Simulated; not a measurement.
# Hf2Cl8S, PBE: a self-consistent calculation at fixed positions

Program: an electronic-structure code (development build), plane waves with its own PAW datasets. The cell is a crystal's, with a point defect. It was generated, and needn't be a real material.

## Input

Lengths are in Å, energies in eV and positions fractional. Keys for the starting density, mixing and convergence are left out.

```yaml
crystal:
  lattice:
    - [6.605436, -0.027743, 0.011484]
    - [-0.032347, 7.604702, -0.010078]
    - [-2.102058, 0.000867, 6.070136]
  atoms:
    - { symbol: Hf, position: [0.490148, 0.339414, 0.254657] }
    - { symbol: Hf, position: [0.512202, 0.65977, 0.730792] }
    - { symbol: Cl, position: [0.280887, 0.619973, 0.012303] }
    - { symbol: Cl, position: [0.725079, 0.615136, 0.497681] }
    - { symbol: Cl, position: [0.73846, 0.396419, 0.009857] }
    - { symbol: Cl, position: [0.269796, 0.409046, 0.528924] }
    - { symbol: Cl, position: [0.254318, 0.141505, 0.028731] }
    - { symbol: Cl, position: [0.75381, 0.145829, 0.476117] }
    - { symbol: Cl, position: [0.751494, 0.863403, 0.973645] }
    - { symbol: Cl, position: [0.242091, 0.852553, 0.513832] }
    - { symbol: S, position: [0.996204, 0.082556, 0.280302] }
kpoints:
  mp_grid: { grid: [3, 3, 3], shift: [0.0, 0.0, 0.5] }
magnetization:
  spin_polarized: false
scf:
  occupations: { method: fermi_dirac }
  lower_state_search: "off"
hamiltonian:
  pseudopotentials: { kind: paw }
  xc: pbe
basis:
  ecutwfc: 420
```

## Result

- Free energy: -40993.7863 eV per cell, -3726.7078 eV per atom (its zero depends on the PAW datasets)
- Energy extrapolated to zero smearing: -40993.6653 eV per cell
- Valence electrons: 114
- k-points at the start of the run: 14
- Spin: not polarised

Electrons near each atom are the smooth valence density's integral over a sphere (radii in Å: Hf 1.40, Cl 1.28, S 1.32). The spheres may overlap, only waves up to 11 Å⁻¹ are summed, and the values aren't ionic charges.

| Atom | Electrons |
|---|---|
| Hf 1 | 23.83 |
| Hf 2 | 23.91 |
| Cl 3 | 6.19 |
| Cl 4 | 6.26 |
| Cl 5 | 6.19 |
| Cl 6 | 6.23 |
| Cl 7 | 6.24 |
| Cl 8 | 6.23 |
| Cl 9 | 6.25 |
| Cl 10 | 6.25 |
| S 11 | 5.04 |

Long-wave Fourier components of the smooth valence density, as its integral over the cell times exp(-iG·r), in electrons:

| h k l | d, Å | Re | Im |
|---|---|---|---|
| 0 1 0 | 7.604 | -24.9 | -1.39 |
| 1 0 0 | 6.245 | -43.9 | 0.49 |
| 0 0 1 | 6.074 | -4.22 | -5.20 |
| 1 0 -1 | 5.302 | 4.53 | 4.44 |
| 1 -1 0 | 4.847 | 30.8 | 2.73 |
| 1 1 0 | 4.806 | 27.3 | -2.28 |
| 0 1 -1 | 4.752 | 41.5 | 2.38 |
| 0 1 1 | 4.740 | -38.2 | -5.72 |
| 1 -1 -1 | 4.360 | 32.6 | -0.30 |
| 1 1 -1 | 4.338 | -38.9 | 5.93 |
| 0 2 0 | 3.802 | -15.3 | -3.54 |
| 1 0 1 | 3.782 | -0.40 | -3.18 |
| 1 -1 1 | 3.396 | -28.9 | -3.39 |
| 1 1 1 | 3.377 | 25.1 | -2.47 |

This state isn't known to be the ground state.
